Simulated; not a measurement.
# PrAu2In, a composed functional: a self-consistent calculation at fixed positions

Program: an electronic-structure code (development build), plane waves with its own PAW datasets. The cell is a known structure type with other elements put in, at an estimated volume. It was generated, and needn't be a real material.

## Input

Lengths are in Å, energies in eV and positions fractional. Keys for the starting density, mixing and convergence are left out.

```yaml
crystal:
  lattice:
    - [0.0, 3.567914, 3.567914]
    - [3.567914, 0.0, 3.567914]
    - [3.567914, 3.567914, 0.0]
  atoms:
    - { symbol: Pr, position: [0.0, 0.0, 0.0] }
    - { symbol: Au, position: [0.25, 0.25, 0.25] }
    - { symbol: Au, position: [0.75, 0.75, 0.75] }
    - { symbol: In, position: [0.5, 0.5, 0.5] }
kpoints:
  mp_grid: { grid: [5, 5, 5], shift: [0.0, 0.0, 0.0] }
magnetization:
  spin_polarized: false
scf:
  occupations: { method: fermi_dirac, width: 0.0627 }
  lower_state_search: "off"
hamiltonian:
  pseudopotentials: { kind: paw }
  xc:
    exchange: { pbe: { weight: 1.0, kappa: 1.273, mu: 0.1328 } }
    correlation: lda
basis:
  ecutwfc: 420
```

## Result

- Free energy: -38703.4503 eV per cell, -9675.8626 eV per atom (its zero depends on the PAW datasets)
- Energy extrapolated to zero smearing: -38703.3464 eV per cell
- Valence electrons: 64
- k-points at the start of the run: 10
- Spin: not polarised

Electrons near each atom are the smooth valence density's integral over a sphere (radii in Å: Pr 1.40, Au 1.40, In 1.40). The spheres may overlap, only waves up to 11 Å⁻¹ are summed, and the values aren't ionic charges.

| Atom | Electrons |
|---|---|
| Pr 1 | 10.45 |
| Au 2 | 17.89 |
| Au 3 | 17.89 |
| In 4 | 11.44 |

Long-wave Fourier components of the smooth valence density, as the integral over the cell of the density times exp(-iG·r), in electrons:

| h k l | d, Å | Re | Im |
|---|---|---|---|
| 0 0 1 | 4.120 | -1.49 | 0.00 |
| 0 1 0 | 4.120 | -1.49 | 0.00 |
| 1 0 0 | 4.120 | -1.49 | 0.00 |
| 1 1 1 | 4.120 | -1.49 | 0.00 |
| 0 1 1 | 3.568 | -11.3 | 0.00 |
| 1 0 1 | 3.568 | -11.3 | 0.00 |
| 1 1 0 | 3.568 | -11.3 | 0.00 |
| 0 1 -1 | 2.523 | 30.2 | 0.00 |
| 1 0 -1 | 2.523 | 30.2 | 0.00 |
| 1 1 2 | 2.523 | 30.2 | 0.00 |
| 1 2 1 | 2.523 | 30.2 | 0.00 |
| 1 -1 0 | 2.523 | 30.2 | 0.00 |
| 2 1 1 | 2.523 | 30.2 | 0.00 |
| 0 1 2 | 2.151 | -2.26 | 0.00 |

This state isn't known to be the ground state. Spin polarisation was switched off, and a magnetic state may lie much lower.
